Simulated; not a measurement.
# Rb2O4H6, a composed functional: a self-consistent calculation at fixed positions

Program: an electronic-structure code (development build), plane waves with its own PAW datasets. The cell is a known structure type with other elements put in, at an estimated volume, with no exact symmetry. It was generated, and needn't be a real material.

## Input

Lengths are in Å, energies in eV and positions fractional. Keys for the starting density, mixing and convergence are left out.

```yaml
crystal:
  lattice:
    - [0.03791352, 4.3385225, -0.04482266]
    - [4.20131136, 0.03791352, -0.04680727]
    - [2.20223048, 2.26733331, -7.50294374]
  atoms:
    - { symbol: Rb, position: [0.897443, 0.139657, 0.740155] }
    - { symbol: Rb, position: [0.142367, 0.848492, 0.239583] }
    - { symbol: O, position: [0.720989, 0.427799, 0.088114] }
    - { symbol: O, position: [0.434602, 0.70737, 0.598182] }
    - { symbol: O, position: [0.282977, 0.529448, 0.905322] }
    - { symbol: O, position: [0.523158, 0.295817, 0.409019] }
    - { symbol: H, position: [0.613452, 0.377246, 0.233113] }
    - { symbol: H, position: [0.414658, 0.647399, 0.743086] }
    - { symbol: H, position: [0.464302, 0.506324, 0.99468] }
    - { symbol: H, position: [0.455466, 0.972863, 0.497651] }
    - { symbol: H, position: [0.006595, 0.521103, 0.003172] }
    - { symbol: H, position: [0.488661, 0.506946, 0.499976] }
kpoints:
  mp_grid: { grid: [4, 5, 3], shift: [0.5, 0.5, 0.5] }
magnetization:
  spin_polarized: false
scf:
  occupations: { method: cold, width: 0.0178 }
  lower_state_search: "off"
hamiltonian:
  pseudopotentials: { kind: paw }
  xc: { exchange: { pbe: 0.47, rpbe: 0.53 }, correlation: pbe }
basis:
  ecutwfc: 420
```

## Result

- Free energy: -8913.4604 eV per cell, -742.7884 eV per atom (its zero depends on the PAW datasets)
- Energy extrapolated to zero smearing: -8913.4604 eV per cell
- Valence electrons: 48
- k-points at the start of the run: 30
- Spin: not polarised

Electrons near each atom are the smooth valence density's integral over a sphere (radii in Å: Rb 1.40, O 0.95, H 0.66). The spheres may overlap, only waves up to 11 Å⁻¹ are summed, and the values aren't ionic charges.

| Atom | Electrons |
|---|---|
| Rb 1 | 7.46 |
| Rb 2 | 7.46 |
| O 3 | 5.83 |
| O 4 | 5.89 |
| O 5 | 5.83 |
| O 6 | 5.75 |
| H 7 | 0.91 |
| H 8 | 0.93 |
| H 9 | 0.69 |
| H 10 | 0.78 |
| H 11 | 0.79 |
| H 12 | 0.70 |

Long-wave Fourier components of the smooth valence density, as its integral over the cell times exp(-iG·r), in electrons:

| h k l | d, Å | Re | Im |
|---|---|---|---|
| 0 0 1 | 7.455 | 0.19 | 0.37 |
| 1 0 1 | 4.188 | 8.11 | 1.72 |
| 1 0 0 | 4.142 | -6.39 | -2.62 |
| 0 1 1 | 4.066 | -6.73 | -0.52 |
| 0 1 0 | 4.020 | -8.11 | -0.85 |
| 0 0 2 | 3.727 | -1.08 | -1.48 |
| 1 0 2 | 3.302 | -4.89 | -0.65 |
| 0 1 2 | 3.243 | -4.67 | -2.25 |
| 1 0 -1 | 3.235 | 6.04 | 0.16 |
| 0 1 -1 | 3.174 | -5.94 | -0.53 |
| 1 1 1 | 3.044 | 1.27 | 0.26 |
| 1 -1 0 | 2.991 | -1.94 | 0.41 |
| 1 1 2 | 2.848 | -18.9 | -1.52 |
| 1 1 0 | 2.788 | 17.2 | 0.26 |

This state isn't known to be the ground state.
